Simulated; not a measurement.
# Ge3, r2SCAN: a self-consistent calculation at fixed positions

Program: an electronic-structure code (development build), plane waves with its own PAW datasets. The cell is a crystal's, with a point defect. It was generated, and needn't be a real material.

## Input

Lengths are in Å, energies in eV and positions fractional. Keys for the starting density, mixing and convergence are left out.

```yaml
crystal:
  lattice:
    - [-2.894057, 5.598466, 2.938983]
    - [2.813178, 0.003361, 2.851381]
    - [2.828533, 2.772467, -0.011993]
  atoms:
    - { symbol: Ge, position: [0.529231, 0.533358, 0.982486] }
    - { symbol: Ge, position: [0.091466, 0.415002, 0.247408] }
    - { symbol: Ge, position: [0.642753, 0.902821, 0.254512] }
kpoints:
  mp_grid: { grid: [3, 5, 6], shift: [0.0, 0.5, 0.5] }
magnetization:
  spin_polarized: false
scf:
  occupations: { method: fermi_dirac }
  lower_state_search: "off"
hamiltonian:
  pseudopotentials: { kind: paw }
  xc: r2scan
basis:
  ecutwfc: 500
```

## Result

- Free energy: -12906.2440 eV per cell, -4302.0813 eV per atom (its zero depends on the PAW datasets)
- Energy extrapolated to zero smearing: -12906.2249 eV per cell
- Valence electrons: 42
- k-points at the start of the run: 45
- Spin: not polarised

Electrons near each atom are the smooth valence density's integral over a sphere (radii in Å: Ge 1.40). The spheres may overlap, only waves up to 11 Å⁻¹ are summed, and the values aren't ionic charges.

| Atom | Electrons |
|---|---|
| Ge 1 | 12.98 |
| Ge 2 | 12.29 |
| Ge 3 | 12.93 |

Long-wave Fourier components of the smooth valence density, as its integral over the cell times exp(-iG·r), in electrons:

| h k l | d, Å | Re | Im |
|---|---|---|---|
| 1 0 0 | 6.632 | -9.84 | 5.38 |
| 0 1 0 | 3.431 | -10.5 | 2.90 |
| 0 1 1 | 3.401 | -9.97 | 1.11 |
| 1 0 1 | 3.362 | -7.45 | -1.67 |
| 2 0 0 | 3.316 | 11.4 | -22.7 |
| 0 0 1 | 3.271 | 9.97 | -19.0 |
| 1 1 1 | 3.254 | 13.1 | 16.7 |
| 1 -1 0 | 3.249 | 5.04 | 19.2 |
| 1 1 0 | 2.879 | -9.63 | -0.59 |
| 1 -1 -1 | 2.841 | -8.32 | -5.63 |
| 2 0 1 | 2.785 | -8.29 | -3.94 |
| 1 0 -1 | 2.636 | -10.4 | 4.15 |
| 2 1 1 | 2.600 | -11.2 | 8.09 |
| 2 -1 0 | 2.582 | -14.2 | 4.11 |

This state isn't known to be the ground state.
